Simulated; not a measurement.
# Sc3SnB, PBE: a self-consistent calculation at fixed positions

Program: an electronic-structure code (development build), plane waves with its own PAW datasets. The cell is strained, with displaced atoms. It was generated, and needn't be a real material.

## Input

Lengths are in Å, energies in eV and positions fractional. Keys for the starting density, mixing and convergence are left out.

```yaml
crystal:
  lattice:
    - [4.629542, -0.046472, 0.04251]
    - [-0.046472, 4.501469, -0.002211]
    - [0.04251, -0.002211, 4.552992]
  atoms:
    - { symbol: Sc, position: [0.991956, 0.503873, 0.506306] }
    - { symbol: Sc, position: [0.498008, 0.010106, 0.518305] }
    - { symbol: Sc, position: [0.500417, 0.494339, 0.987076] }
    - { symbol: Sn, position: [0.980811, 0.988208, 0.99621] }
    - { symbol: B, position: [0.511251, 0.499607, 0.488218] }
kpoints:
  mp_grid: { grid: [4, 4, 4], shift: [0.0, 0.5, 0.0] }
magnetization:
  spin_polarized: false
scf:
  occupations: { method: fermi_dirac, width: 0.0158 }
  lower_state_search: "off"
hamiltonian:
  pseudopotentials: { kind: paw }
  xc: pbe
basis:
  ecutwfc: 420
```

## Result

- Free energy: -12590.3546 eV per cell, -2518.0709 eV per atom (its zero depends on the PAW datasets)
- Energy extrapolated to zero smearing: -12590.3544 eV per cell
- Valence electrons: 50
- k-points at the start of the run: 32
- Spin: not polarised

Electrons near each atom are the smooth valence density's integral over a sphere (radii in Å: Sc 1.40, Sn 1.40, B 1.15). The spheres may overlap, only waves up to 11 Å⁻¹ are summed, and the values aren't ionic charges.

| Atom | Electrons |
|---|---|
| Sc 1 | 9.68 |
| Sc 2 | 9.73 |
| Sc 3 | 9.71 |
| Sn 4 | 12.36 |
| B 5 | 3.05 |

Long-wave Fourier components of the smooth valence density, as its integral over the cell times exp(-iG·r), in electrons:

| h k l | d, Å | Re | Im |
|---|---|---|---|
| 1 0 0 | 4.628 | 0.00 | 1.85 |
| 0 0 1 | 4.552 | 0.12 | 2.07 |
| 0 1 0 | 4.501 | 0.04 | 0.16 |
| 1 0 1 | 3.276 | 3.75 | -0.05 |
| 1 -1 0 | 3.260 | 3.85 | -1.02 |
| 1 0 -1 | 3.216 | 3.71 | 1.39 |
| 0 1 -1 | 3.202 | 3.74 | 0.40 |
| 0 1 1 | 3.200 | 3.83 | 0.96 |
| 1 1 0 | 3.194 | 3.57 | 1.93 |
| 1 -1 1 | 2.668 | 23.1 | 0.75 |
| 1 -1 -1 | 2.634 | 22.7 | 1.38 |
| 1 1 1 | 2.630 | 22.5 | 1.19 |
| 1 1 -1 | 2.600 | 22.5 | 1.82 |
| 2 0 0 | 2.314 | 21.5 | 1.90 |

This state isn't known to be the ground state.
